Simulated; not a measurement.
# LaNPt2Al4, a composed functional: a self-consistent calculation at fixed positions

Program: an electronic-structure code (development build), plane waves with its own PAW datasets. The cell is a stack of two films. It was generated, and needn't be a real material.

## Input

Lengths are in Å, energies in eV and positions fractional. Keys for the starting density, mixing and convergence are left out.

```yaml
crystal:
  lattice:
    - [4.640134, 0.052263, -0.014699]
    - [-0.043816, -3.873837, 0.01245]
    - [-0.025053, -0.02531, 8.016172]
  atoms:
    - { symbol: La, position: [0.366342, 0.938592, 0.109114] }
    - { symbol: "N", position: [0.8586, 0.980441, 0.118506] }
    - { symbol: Pt, position: [0.383836, 0.960461, 0.531515] }
    - { symbol: Pt, position: [0.892192, 0.479012, 0.90216] }
    - { symbol: Al, position: [0.377497, 0.446645, 0.347002] }
    - { symbol: Al, position: [0.866886, 0.9136, 0.711757] }
    - { symbol: Al, position: [0.872835, 0.938697, 0.353319] }
    - { symbol: Al, position: [0.373825, 0.459808, 0.698862] }
kpoints:
  mp_grid: { grid: [4, 5, 3], shift: [0.0, 0.0, 0.5] }
magnetization:
  spin_polarized: false
scf:
  occupations: { method: fermi_dirac }
  lower_state_search: "off"
hamiltonian:
  pseudopotentials: { kind: paw }
  xc:
    exchange: { pbe: { weight: 1.0, kappa: 0.969, mu: 0.1972 } }
    correlation: lyp
basis:
  ecutwfc: 420
```

## Result

- Free energy: -33708.8770 eV per cell, -4213.6096 eV per atom (its zero depends on the PAW datasets)
- Energy extrapolated to zero smearing: -33708.8158 eV per cell
- Valence electrons: 64
- k-points at the start of the run: 31
- Spin: not polarised

Electrons near each atom are the smooth valence density's integral over a sphere (radii in Å: La 1.40, N 1.02, Pt 1.40, Al 1.40). The spheres may overlap, only waves up to 11 Å⁻¹ are summed, and the values aren't ionic charges.

| Atom | Electrons |
|---|---|
| La 1 | 8.55 |
| N 2 | 4.85 |
| Pt 3 | 17.42 |
| Pt 4 | 17.02 |
| Al 5 | 2.56 |
| Al 6 | 2.36 |
| Al 7 | 2.41 |
| Al 8 | 2.41 |

Long-wave Fourier components of the smooth valence density, as its integral over the cell times exp(-iG·r), in electrons:

| h k l | d, Å | Re | Im |
|---|---|---|---|
| 0 0 1 | 8.016 | 3.91 | 4.46 |
| 1 0 0 | 4.639 | -1.55 | -2.38 |
| 1 0 -1 | 4.026 | 21.3 | 9.62 |
| 0 0 2 | 4.008 | 15.5 | -1.66 |
| 1 0 1 | 4.005 | 13.4 | 19.7 |
| 0 1 0 | 3.873 | 8.95 | 4.56 |
| 0 1 1 | 3.496 | -13.5 | -12.9 |
| 0 1 -1 | 3.479 | -16.7 | 7.90 |
| 1 0 -2 | 3.042 | 4.60 | -16.8 |
| 1 0 2 | 3.024 | -14.8 | 6.91 |
| 1 -1 0 | 3.007 | -18.2 | -9.22 |
| 1 1 0 | 2.941 | -12.1 | -15.6 |
| 1 -1 -1 | 2.823 | -4.21 | 6.85 |
| 1 -1 1 | 2.807 | 4.99 | -5.86 |

This state isn't known to be the ground state.
